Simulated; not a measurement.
# LaS2Rb, r2SCAN: a self-consistent calculation at fixed positions

Program: an electronic-structure code (development build), plane waves with its own PAW datasets. The cell is disordered. It was generated, and needn't be a real material.

## Input

Lengths are in Å, energies in eV and positions fractional. Keys for the starting density, mixing and convergence are left out.

```yaml
crystal:
  lattice:
    - [4.293314, 0.715229, 0.07817]
    - [0.143693, 5.451823, -0.409045]
    - [-0.670132, -0.856283, 5.464813]
  atoms:
    - { symbol: La, position: [0.561224, 0.082877, 0.973758] }
    - { symbol: S, position: [0.284451, 0.642065, 0.049344] }
    - { symbol: S, position: [0.689852, 0.911454, 0.446366] }
    - { symbol: Rb, position: [0.034577, 0.387715, 0.51941] }
kpoints:
  mp_grid: { grid: [4, 4, 4], shift: [0.0, 0.5, 0.5] }
magnetization:
  spin_polarized: false
scf:
  occupations: { method: fermi_dirac, width: 0.0312 }
  lower_state_search: "off"
hamiltonian:
  pseudopotentials: { kind: paw }
  xc: r2scan
basis:
  ecutwfc: 500
```

## Result

- Free energy: -11359.3805 eV per cell, -2839.8451 eV per atom (its zero depends on the PAW datasets)
- Energy extrapolated to zero smearing: -11359.3805 eV per cell
- Valence electrons: 32
- k-points at the start of the run: 32
- Spin: not polarised

Electrons near each atom are the smooth valence density's integral over a sphere (radii in Å: La 1.40, S 1.32, Rb 1.40). The spheres may overlap, only waves up to 11 Å⁻¹ are summed, and the values aren't ionic charges.

| Atom | Electrons |
|---|---|
| La 1 | 8.08 |
| S 2 | 5.22 |
| S 3 | 5.28 |
| Rb 4 | 7.51 |

Long-wave Fourier components of the smooth valence density, as its integral over the cell times exp(-iG·r), in electrons:

| h k l | d, Å | Re | Im |
|---|---|---|---|
| 0 0 1 | 5.402 | 0.59 | -0.95 |
| 0 1 0 | 5.250 | 2.37 | -1.62 |
| 1 0 0 | 4.259 | -2.53 | 0.87 |
| 0 1 -1 | 4.239 | 1.05 | 1.86 |
| 1 1 0 | 3.612 | -7.41 | 5.56 |
| 1 0 -1 | 3.495 | -8.80 | -3.68 |
| 0 1 1 | 3.421 | 5.13 | 1.56 |
| 1 1 -1 | 3.362 | 5.70 | 6.45 |
| 1 0 1 | 3.212 | -8.23 | -2.41 |
| 1 -1 0 | 3.069 | -8.00 | 7.74 |
| 1 -1 1 | 2.741 | -1.88 | -4.37 |
| 1 1 1 | 2.738 | 5.16 | 3.42 |
| 0 0 2 | 2.701 | 10.1 | 0.31 |
| 0 1 -2 | 2.640 | 0.08 | -4.79 |

This state isn't known to be the ground state.
